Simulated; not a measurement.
# O12Re4, PBE: a self-consistent calculation at fixed positions

Program: an electronic-structure code (development build), plane waves with its own PAW datasets. The cell matches entry 1523942 of the Crystallography Open Database, at 1.037 times its volume per atom.

## Input

Lengths are in Å, energies in eV and positions fractional. Keys for the starting density, mixing and convergence are left out.

```yaml
crystal:
  lattice:
    - [-3.757267, 3.757267, 3.757267]
    - [3.757267, -3.757267, 3.757267]
    - [3.757267, 3.757267, -3.757267]
  atoms:
    - { symbol: O, position: [0.498, 0.273, 0.225] }
    - { symbol: O, position: [0.048, 0.273, 0.775] }
    - { symbol: O, position: [0.502, 0.727, 0.775] }
    - { symbol: O, position: [0.952, 0.727, 0.225] }
    - { symbol: O, position: [0.225, 0.498, 0.273] }
    - { symbol: O, position: [0.775, 0.048, 0.273] }
    - { symbol: O, position: [0.775, 0.502, 0.727] }
    - { symbol: O, position: [0.225, 0.952, 0.727] }
    - { symbol: O, position: [0.273, 0.225, 0.498] }
    - { symbol: O, position: [0.273, 0.775, 0.048] }
    - { symbol: O, position: [0.727, 0.775, 0.502] }
    - { symbol: O, position: [0.727, 0.225, 0.952] }
    - { symbol: Re, position: [0.5, 0.5, 0.5] }
    - { symbol: Re, position: [0.0, 0.0, 0.5] }
    - { symbol: Re, position: [0.5, 0.0, 0.0] }
    - { symbol: Re, position: [0.0, 0.5, 0.0] }
kpoints:
  mp_grid: { grid: [4, 4, 4], shift: [0.0, 0.0, 0.0] }
magnetization:
  spin_polarized: false
scf:
  occupations: { method: fermi_dirac }
  lower_state_search: "off"
hamiltonian:
  pseudopotentials: { kind: paw }
  xc: pbe
basis:
  ecutwfc: 420
```

## Result

- Free energy: -50278.5672 eV per cell, -3142.4105 eV per atom (its zero depends on the PAW datasets)
- Energy extrapolated to zero smearing: -50278.4881 eV per cell
- Valence electrons: 132
- k-points at the start of the run: 8
- Spin: not polarised

Electrons near each atom are the smooth valence density's integral over a sphere (radii in Å: O 0.95, Re 1.40). The spheres may overlap, only waves up to 11 Å⁻¹ are summed, and the values aren't ionic charges.

| Atom | Electrons |
|---|---|
| O 1 | 5.78 |
| O 2 | 5.78 |
| O 3 | 5.78 |
| O 4 | 5.78 |
| O 5 | 5.78 |
| O 6 | 5.78 |
| O 7 | 5.78 |
| O 8 | 5.78 |
| O 9 | 5.78 |
| O 10 | 5.78 |
| O 11 | 5.78 |
| O 12 | 5.78 |
| Re 13 | 14.75 |
| Re 14 | 14.75 |
| Re 15 | 14.75 |
| Re 16 | 14.75 |

Long-wave Fourier components of the smooth valence density, as the integral over the cell of the density times exp(-iG·r), in electrons:

| h k l | d, Å | Re | Im |
|---|---|---|---|
| 1 0 0 | 5.314 | -0.23 | 0.00 |
| 0 0 1 | 5.314 | -0.23 | 0.00 |
| 0 1 0 | 5.314 | -0.23 | 0.00 |
| 0 1 -1 | 5.314 | -0.23 | 0.00 |
| 1 0 -1 | 5.314 | -0.23 | 0.00 |
| 1 -1 0 | 5.314 | -0.23 | 0.00 |
| 1 1 -1 | 3.757 | -56.6 | 0.00 |
| 1 -1 1 | 3.757 | -56.6 | 0.00 |
| 1 -1 -1 | 3.757 | -56.6 | 0.00 |
| 0 1 1 | 3.068 | -0.65 | 0.00 |
| 0 1 -2 | 3.068 | -0.65 | 0.00 |
| 0 2 -1 | 3.068 | -0.65 | 0.00 |
| 1 0 1 | 3.068 | -0.65 | 0.00 |
| 1 0 -2 | 3.068 | -0.65 | 0.00 |

This state isn't known to be the ground state.
